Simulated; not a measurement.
# I6HfRb2, r2SCAN: a self-consistent calculation at fixed positions

Program: an electronic-structure code (development build), plane waves with its own PAW datasets. The cell is a known structure type with other elements put in, at an estimated volume. It was generated, and needn't be a real material.

## Input

Lengths are in Å, energies in eV and positions fractional. Keys for the starting density, mixing and convergence are left out.

```yaml
crystal:
  lattice:
    - [0.0, 5.713037, 5.713037]
    - [5.713037, 0.0, 5.713037]
    - [5.713037, 5.713037, 0.0]
  atoms:
    - { symbol: I, position: [0.7563, 0.2437, 0.2437] }
    - { symbol: I, position: [0.2437, 0.7563, 0.2437] }
    - { symbol: I, position: [0.2437, 0.7563, 0.7563] }
    - { symbol: I, position: [0.7563, 0.2437, 0.7563] }
    - { symbol: I, position: [0.2437, 0.2437, 0.7563] }
    - { symbol: I, position: [0.7563, 0.7563, 0.2437] }
    - { symbol: Hf, position: [0.0, 0.0, 0.0] }
    - { symbol: Rb, position: [0.25, 0.25, 0.25] }
    - { symbol: Rb, position: [0.75, 0.75, 0.75] }
kpoints:
  mp_grid: { grid: [3, 3, 3], shift: [0.0, 0.0, 0.0] }
magnetization:
  spin_polarized: false
scf:
  occupations: { method: fermi_dirac }
  lower_state_search: "off"
hamiltonian:
  pseudopotentials: { kind: paw }
  xc: r2scan
basis:
  ecutwfc: 500
```

## Result

- Free energy: -67469.6184 eV per cell, -7496.6243 eV per atom (its zero depends on the PAW datasets)
- Energy extrapolated to zero smearing: -67469.6184 eV per cell
- Valence electrons: 146
- k-points at the start of the run: 4
- Spin: not polarised

Electrons near each atom are the smooth valence density's integral over a sphere (radii in Å: I 1.40, Hf 1.40, Rb 1.40). The spheres may overlap, only waves up to 11 Å⁻¹ are summed, and the values aren't ionic charges.

| Atom | Electrons |
|---|---|
| I 1 | 15.17 |
| I 2 | 15.17 |
| I 3 | 15.17 |
| I 4 | 15.17 |
| I 5 | 15.17 |
| I 6 | 15.17 |
| Hf 7 | 23.87 |
| Rb 8 | 7.42 |
| Rb 9 | 7.42 |

Long-wave Fourier components of the smooth valence density, as its integral over the cell times exp(-iG·r), in electrons:

| h k l | d, Å | Re | Im |
|---|---|---|---|
| 0 0 1 | 6.597 | 27.0 | 0.00 |
| 0 1 0 | 6.597 | 27.0 | 0.00 |
| 1 0 0 | 6.597 | 27.0 | 0.00 |
| 1 1 1 | 6.597 | 27.0 | 0.00 |
| 0 1 1 | 5.713 | 38.0 | 0.00 |
| 1 0 1 | 5.713 | 38.0 | 0.00 |
| 1 1 0 | 5.713 | 38.0 | 0.00 |
| 1 2 1 | 4.040 | 6.38 | 0.00 |
| 2 1 1 | 4.040 | 6.38 | 0.00 |
| 0 1 -1 | 4.040 | 6.38 | 0.00 |
| 1 0 -1 | 4.040 | 6.38 | 0.00 |
| 1 1 2 | 4.040 | 6.38 | 0.00 |
| 1 -1 0 | 4.040 | 6.38 | 0.00 |
| 0 1 2 | 3.445 | 17.8 | 0.00 |

This state isn't known to be the ground state.
